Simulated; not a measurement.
# F6CoMg, PBE: a self-consistent calculation at fixed positions

Program: an electronic-structure code (development build), plane waves with its own PAW datasets. The cell is a known structure type with other elements put in, at an estimated volume. It was generated, and needn't be a real material.

## Input

Lengths are in Å, energies in eV and positions fractional. Keys for the starting density, mixing and convergence are left out.

```yaml
crystal:
  lattice:
    - [5.122165, 0.0, 0.0]
    - [-2.561082, 4.435926, 0.0]
    - [0.0, -2.957281, 4.565155]
  atoms:
    - { symbol: F, position: [0.421, 0.23, 0.249] }
    - { symbol: F, position: [0.019, 0.44, 0.249] }
    - { symbol: F, position: [0.809, 0.828, 0.249] }
    - { symbol: F, position: [0.579, 0.77, 0.751] }
    - { symbol: F, position: [0.981, 0.56, 0.751] }
    - { symbol: F, position: [0.191, 0.172, 0.751] }
    - { symbol: Co, position: [0.5, 0.0, 0.5] }
    - { symbol: Mg, position: [0.0, 0.0, 0.0] }
kpoints:
  mp_grid: { grid: [4, 5, 4], shift: [0.0, 0.0, 0.0] }
magnetization:
  spin_polarized: false
scf:
  occupations: { method: fermi_dirac, width: 0.0375 }
  lower_state_search: "off"
hamiltonian:
  pseudopotentials: { kind: paw }
  xc: pbe
basis:
  ecutwfc: 420
```

## Result

- Free energy: -11895.3277 eV per cell, -1486.9160 eV per atom (its zero depends on the PAW datasets)
- Energy extrapolated to zero smearing: -11895.2965 eV per cell
- Valence electrons: 69
- k-points at the start of the run: 42
- Spin: not polarised

Electrons near each atom are the smooth valence density's integral over a sphere (radii in Å: F 0.96, Co 1.39, Mg 1.40). The spheres may overlap, only waves up to 11 Å⁻¹ are summed, and the values aren't ionic charges.

| Atom | Electrons |
|---|---|
| F 1 | 6.56 |
| F 2 | 6.56 |
| F 3 | 6.56 |
| F 4 | 6.56 |
| F 5 | 6.56 |
| F 6 | 6.56 |
| Co 7 | 15.44 |
| Mg 8 | 10.13 |

Long-wave Fourier components of the smooth valence density, as its integral over the cell times exp(-iG·r), in electrons:

| h k l | d, Å | Re | Im |
|---|---|---|---|
| 0 0 1 | 4.565 | -5.88 | 0.00 |
| 0 1 -1 | 4.220 | -0.03 | 0.00 |
| 1 0 0 | 4.220 | -0.03 | 0.00 |
| 1 -1 0 | 4.220 | -0.04 | 0.00 |
| 0 1 0 | 3.723 | 17.0 | 0.00 |
| 1 0 -1 | 3.723 | 17.0 | 0.00 |
| 1 -1 1 | 3.723 | 17.0 | 0.00 |
| 0 1 -2 | 2.710 | 21.9 | 0.00 |
| 1 -1 -1 | 2.710 | 21.9 | 0.00 |
| 1 0 1 | 2.710 | 21.9 | 0.00 |
| 1 1 -1 | 2.561 | 4.93 | 0.00 |
| 1 -2 1 | 2.561 | 4.93 | 0.00 |
| 2 -1 0 | 2.561 | 4.93 | 0.00 |
| 0 1 1 | 2.331 | -8.78 | 0.00 |

This state isn't known to be the ground state.
